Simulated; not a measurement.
# Y2FO2, r2SCAN: a self-consistent calculation at fixed positions

Program: an electronic-structure code (development build), plane waves with its own PAW datasets. The cell is a crystal's, with a point defect. It was generated, and needn't be a real material.

## Input

Lengths are in Å, energies in eV and positions fractional. Keys for the starting density, mixing and convergence are left out.

```yaml
crystal:
  lattice:
    - [3.930382, 0.012364, 0.011182]
    - [-1.954484, 3.439076, -0.078368]
    - [-1.943079, 1.002879, 6.309187]
  atoms:
    - { symbol: "Y", position: [0.228683, 0.747173, 0.709323] }
    - { symbol: "Y", position: [0.764245, 0.228768, 0.285075] }
    - { symbol: F, position: [0.624261, 0.376257, 0.879583] }
    - { symbol: O, position: [0.118195, 0.875744, 0.355951] }
    - { symbol: O, position: [0.90389, 0.127593, 0.652144] }
kpoints:
  mp_grid: { grid: [5, 5, 3], shift: [0.5, 0.5, 0.5] }
magnetization:
  spin_polarized: false
scf:
  occupations: { method: fermi_dirac }
  lower_state_search: "off"
hamiltonian:
  pseudopotentials: { kind: paw }
  xc: r2scan
basis:
  ecutwfc: 500
```

## Result

- Free energy: -9676.1058 eV per cell, -1935.2212 eV per atom (its zero depends on the PAW datasets)
- Energy extrapolated to zero smearing: -9676.0631 eV per cell
- Valence electrons: 41
- k-points at the start of the run: 38
- Spin: not polarised

Electrons near each atom are the smooth valence density's integral over a sphere (radii in Å: Y 1.40, F 0.96, O 0.95). The spheres may overlap, only waves up to 11 Å⁻¹ are summed, and the values aren't ionic charges.

| Atom | Electrons |
|---|---|
| Y 1 | 8.86 |
| Y 2 | 8.83 |
| F 3 | 6.73 |
| O 4 | 5.72 |
| O 5 | 5.74 |

Long-wave Fourier components of the smooth valence density, as its integral over the cell times exp(-iG·r), in electrons:

| h k l | d, Å | Re | Im |
|---|---|---|---|
| 0 0 1 | 6.335 | -6.16 | 4.66 |
| 0 1 0 | 3.413 | 3.47 | -4.12 |
| 1 0 0 | 3.359 | 4.85 | 3.55 |
| 1 -1 -1 | 3.335 | 4.06 | -4.54 |
| 1 0 -1 | 3.237 | -11.1 | 5.57 |
| 1 -1 0 | 3.232 | -10.1 | -5.09 |
| 0 1 1 | 3.193 | -9.74 | -6.66 |
| 0 0 2 | 3.167 | -12.3 | 5.41 |
| 0 1 -1 | 2.847 | -4.83 | 0.28 |
| 1 0 1 | 2.756 | -4.75 | 1.31 |
| 1 -1 -2 | 2.733 | -4.82 | -1.12 |
| 1 -1 1 | 2.570 | 0.06 | -3.15 |
| 1 0 -2 | 2.564 | -0.15 | 3.84 |
| 0 1 2 | 2.499 | -0.28 | -2.89 |

This state isn't known to be the ground state.
